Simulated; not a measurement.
# F6MnRb2Na, PBE: a self-consistent calculation at fixed positions

Program: an electronic-structure code (development build), plane waves with its own PAW datasets. The cell matches entry 1532271 of the Crystallography Open Database, at 0.982 times its volume per atom.

## Input

Lengths are in Å, energies in eV and positions fractional. Keys for the starting density, mixing and convergence are left out.

```yaml
crystal:
  lattice:
    - [0.0, 5.879937, 0.0]
    - [5.879937, 0.0, 0.0]
    - [2.939968, 2.939968, -4.304332]
  atoms:
    - { symbol: F, position: [0.231, 0.231, 0.538] }
    - { symbol: F, position: [0.769, 0.769, 0.462] }
    - { symbol: Mn, position: [0.0, 0.0, 0.0] }
    - { symbol: Rb, position: [0.75, 0.25, 0.5] }
    - { symbol: Rb, position: [0.25, 0.75, 0.5] }
    - { symbol: F, position: [0.221, 0.221, 0.0] }
    - { symbol: F, position: [0.221, 0.779, 0.0] }
    - { symbol: F, position: [0.779, 0.779, 0.0] }
    - { symbol: F, position: [0.779, 0.221, 0.0] }
    - { symbol: Na, position: [0.5, 0.5, 0.0] }
kpoints:
  mp_grid: { grid: [4, 4, 4], shift: [0.0, 0.0, 0.0] }
magnetization:
  spin_polarized: false
scf:
  occupations: { method: fermi_dirac }
  lower_state_search: "off"
hamiltonian:
  pseudopotentials: { kind: paw }
  xc: pbe
basis:
  ecutwfc: 420
```

## Result

- Free energy: -16778.9664 eV per cell, -1677.8966 eV per atom (its zero depends on the PAW datasets)
- Energy extrapolated to zero smearing: -16778.7804 eV per cell
- Valence electrons: 84
- k-points at the start of the run: 13
- Spin: not polarised

Electrons near each atom are the smooth valence density's integral over a sphere (radii in Å: F 0.96, Mn 1.40, Rb 1.40, Na 1.40). The spheres may overlap, only waves up to 11 Å⁻¹ are summed, and the values aren't ionic charges.

| Atom | Electrons |
|---|---|
| F 1 | 6.70 |
| F 2 | 6.70 |
| Mn 3 | 15.87 |
| Rb 4 | 7.47 |
| Rb 5 | 7.47 |
| F 6 | 6.74 |
| F 7 | 6.74 |
| F 8 | 6.74 |
| F 9 | 6.74 |
| Na 10 | 8.37 |

Long-wave Fourier components of the smooth valence density, as the integral over the cell of the density times exp(-iG·r), in electrons:

| h k l | d, Å | Re | Im |
|---|---|---|---|
| 0 1 0 | 4.855 | 11.1 | 0.00 |
| 0 1 1 | 4.855 | 11.1 | 0.00 |
| 1 0 0 | 4.855 | 11.1 | 0.00 |
| 1 0 1 | 4.855 | 11.1 | 0.00 |
| 0 0 1 | 4.304 | 20.6 | 0.00 |
| 1 1 1 | 4.158 | 21.1 | 0.00 |
| 1 -1 0 | 4.158 | 21.1 | 0.00 |
| 1 1 0 | 2.990 | 15.2 | 0.00 |
| 1 -1 1 | 2.990 | 15.2 | 0.00 |
| 1 -1 -1 | 2.990 | 15.2 | 0.00 |
| 1 1 2 | 2.990 | 15.2 | 0.00 |
| 0 2 1 | 2.940 | 15.4 | 0.00 |
| 2 0 1 | 2.940 | 15.4 | 0.00 |
| 0 1 -1 | 2.579 | 3.19 | 0.00 |

This state isn't known to be the ground state. Spin polarisation was switched off, and a magnetic state may lie much lower.
